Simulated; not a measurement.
# H, BLYP: a self-consistent calculation at fixed positions

Program: an electronic-structure code (development build), plane waves with its own PAW datasets. The system is an isolated atom, molecule or cluster in a periodic box.

## Input

Lengths are in Å, energies in eV and positions fractional. Keys for the starting density, mixing and convergence are left out.

```yaml
crystal:
  lattice:
    - [9.518652, 0.0, 0.0]
    - [0.0, 10.434596, 0.0]
    - [0.0, 0.0, 8.795544]
  atoms:
    - { symbol: H, position: [0.629744, 0.162853, 0.16296] }
kpoints:
  mp_grid: { grid: [1, 1, 1], shift: [0.0, 0.0, 0.0] }
magnetization:
  spin_polarized: false
scf:
  occupations: { method: fermi_dirac, width: 0.019 }
  lower_state_search: "off"
hamiltonian:
  pseudopotentials: { kind: paw }
  xc: blyp
basis:
  ecutwfc: 420
```

## Result

- Free energy: -12.6119 eV per cell, -12.6119 eV per atom (its zero depends on the PAW datasets)
- Energy extrapolated to zero smearing: -12.5988 eV per cell
- Valence electrons: 1
- k-points at the start of the run: 1
- Spin: not polarised

Electrons near each atom are the smooth valence density's integral over a sphere (radii in Å: H 0.66). The spheres may overlap, only waves up to 11 Å⁻¹ are summed, and the values aren't ionic charges.

| Atom | Electrons |
|---|---|
| H 1 | 0.42 |

Long-wave Fourier components of the smooth valence density, as its integral over the cell times exp(-iG·r), in electrons:

| h k l | d, Å | Re | Im |
|---|---|---|---|
| 0 1 0 | 10.435 | 0.49 | -0.80 |
| 1 0 0 | 9.519 | -0.64 | 0.68 |
| 0 0 1 | 8.796 | 0.48 | -0.78 |
| 1 1 0 | 7.032 | 0.23 | 0.85 |
| 1 -1 0 | 7.032 | -0.86 | -0.18 |
| 0 1 1 | 6.725 | -0.40 | -0.77 |
| 0 1 -1 | 6.725 | 0.87 | 0.00 |
| 1 0 1 | 6.460 | 0.23 | 0.83 |
| 1 0 -1 | 6.460 | -0.84 | -0.18 |
| 1 1 1 | 5.492 | 0.78 | 0.22 |
| 1 1 -1 | 5.492 | -0.56 | 0.59 |
| 1 -1 1 | 5.492 | -0.56 | 0.59 |
| 1 -1 -1 | 5.492 | -0.27 | -0.77 |
| 0 2 0 | 5.217 | -0.36 | -0.70 |

This state isn't known to be the ground state.
